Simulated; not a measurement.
# YNb6Sn6, PBE: a self-consistent calculation at fixed positions

Program: an electronic-structure code (development build), plane waves with its own PAW datasets. The cell matches entry 4328405 of the Crystallography Open Database, at 1.044 times its volume per atom.

## Input

Lengths are in Å, energies in eV and positions fractional. Keys for the starting density, mixing and convergence are left out.

```yaml
crystal:
  lattice:
    - [2.916533, 5.05158, 0.0]
    - [-2.916533, 5.05158, 0.0]
    - [0.0, 0.0, 9.637877]
  atoms:
    - { symbol: "Y", position: [0.0, 0.0, 0.5] }
    - { symbol: Nb, position: [0.5, 0.5, 0.25074] }
    - { symbol: Nb, position: [0.5, 0.0, 0.25074] }
    - { symbol: Nb, position: [0.0, 0.5, 0.25074] }
    - { symbol: Nb, position: [0.0, 0.5, 0.74926] }
    - { symbol: Nb, position: [0.5, 0.0, 0.74926] }
    - { symbol: Nb, position: [0.5, 0.5, 0.74926] }
    - { symbol: Sn, position: [0.0, 0.0, 0.17046] }
    - { symbol: Sn, position: [0.0, 0.0, 0.82954] }
    - { symbol: Sn, position: [0.6667, 0.6666, 0.0] }
    - { symbol: Sn, position: [0.3334, 0.3333, 0.0] }
    - { symbol: Sn, position: [0.6667, 0.6666, 0.5] }
    - { symbol: Sn, position: [0.3334, 0.3333, 0.5] }
kpoints:
  mp_grid: { grid: [4, 4, 2], shift: [0.0, 0.0, 0.0] }
magnetization:
  spin_polarized: false
scf:
  occupations: { method: fermi_dirac }
  lower_state_search: "off"
hamiltonian:
  pseudopotentials: { kind: paw }
  xc: pbe
basis:
  ecutwfc: 420
```

## Result

- Free energy: -67311.7182 eV per cell, -5177.8245 eV per atom (its zero depends on the PAW datasets)
- Energy extrapolated to zero smearing: -67311.6309 eV per cell
- Valence electrons: 173
- k-points at the start of the run: 14
- Spin: not polarised

Electrons near each atom are the smooth valence density's integral over a sphere (radii in Å: Y 1.40, Nb 1.40, Sn 1.40). The spheres may overlap, only waves up to 11 Å⁻¹ are summed, and the values aren't ionic charges.

| Atom | Electrons |
|---|---|
| Y 1 | 8.80 |
| Nb 2 | 11.34 |
| Nb 3 | 11.34 |
| Nb 4 | 11.34 |
| Nb 5 | 11.34 |
| Nb 6 | 11.34 |
| Nb 7 | 11.34 |
| Sn 8 | 12.33 |
| Sn 9 | 12.33 |
| Sn 10 | 12.37 |
| Sn 11 | 12.37 |
| Sn 12 | 12.46 |
| Sn 13 | 12.46 |

Long-wave Fourier components of the smooth valence density, as its integral over the cell times exp(-iG·r), in electrons:

| h k l | d, Å | Re | Im |
|---|---|---|---|
| 0 0 1 | 9.638 | 2.20 | 0.00 |
| 0 1 0 | 5.052 | -12.1 | -0.01 |
| 1 0 0 | 5.052 | -12.1 | 0.01 |
| 1 1 0 | 5.052 | -12.1 | 0.00 |
| 0 0 2 | 4.819 | -19.4 | 0.00 |
| 0 1 1 | 4.474 | 2.82 | 0.00 |
| 0 1 -1 | 4.474 | 2.82 | 0.00 |
| 1 0 1 | 4.474 | 2.82 | 0.00 |
| 1 0 -1 | 4.474 | 2.82 | 0.00 |
| 1 1 1 | 4.474 | 2.82 | 0.00 |
| 1 1 -1 | 4.474 | 2.82 | 0.00 |
| 0 1 2 | 3.487 | -6.42 | -0.01 |
| 0 1 -2 | 3.487 | -6.42 | -0.01 |
| 1 0 2 | 3.487 | -6.42 | 0.01 |

This state isn't known to be the ground state.
